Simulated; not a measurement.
# AgCd, PBE: a self-consistent calculation at fixed positions

Program: an electronic-structure code (development build), plane waves with its own PAW datasets. The cell is a known structure type with other elements put in, then strained and with its atoms displaced. It was generated, and needn't be a real material.

## Input

Lengths are in Å, energies in eV and positions fractional. Keys for the starting density, mixing and convergence are left out.

```yaml
crystal:
  lattice:
    - [3.435463, -0.007047, 0.079594]
    - [-0.007047, 3.587549, 0.102475]
    - [0.079594, 0.102475, 3.539119]
  atoms:
    - { symbol: Ag, position: [0.527132, 0.482514, 0.482974] }
    - { symbol: Cd, position: [0.05675, 0.972947, 0.025143] }
kpoints:
  mp_grid: { grid: [5, 5, 5], shift: [0.0, 0.5, 0.0] }
magnetization:
  spin_polarized: false
scf:
  occupations: { method: fermi_dirac }
  lower_state_search: "off"
hamiltonian:
  pseudopotentials: { kind: paw }
  xc: pbe
basis:
  ecutwfc: 420
```

## Result

- Free energy: -15844.9852 eV per cell, -7922.4926 eV per atom (its zero depends on the PAW datasets)
- Energy extrapolated to zero smearing: -15844.9741 eV per cell
- Valence electrons: 39
- k-points at the start of the run: 63
- Spin: not polarised

Electrons near each atom are the smooth valence density's integral over a sphere (radii in Å: Ag 1.40, Cd 1.40). The spheres may overlap, only waves up to 11 Å⁻¹ are summed, and the values aren't ionic charges.

| Atom | Electrons |
|---|---|
| Ag 1 | 17.95 |
| Cd 2 | 18.65 |

Long-wave Fourier components of the smooth valence density, as its integral over the cell times exp(-iG·r), in electrons:

| h k l | d, Å | Re | Im |
|---|---|---|---|
| 0 1 0 | 3.583 | 0.67 | 0.98 |
| 0 0 1 | 3.532 | 0.70 | -3.84 |
| 1 0 0 | 3.433 | 0.09 | -2.76 |
| 0 1 1 | 2.591 | 22.9 | 2.55 |
| 1 0 1 | 2.520 | 21.1 | -6.46 |
| 1 -1 0 | 2.486 | 20.4 | -8.80 |
| 1 1 0 | 2.471 | 22.0 | -2.79 |
| 0 1 -1 | 2.446 | 21.4 | 3.71 |
| 1 0 -1 | 2.407 | 21.1 | -5.07 |
| 1 1 1 | 2.098 | 0.32 | -3.73 |
| 1 -1 -1 | 2.040 | 0.88 | -0.17 |
| 1 -1 1 | 2.026 | -1.11 | -4.48 |
| 1 1 -1 | 1.959 | 0.99 | 1.10 |
| 0 2 0 | 1.792 | 14.5 | 4.22 |

This state isn't known to be the ground state.
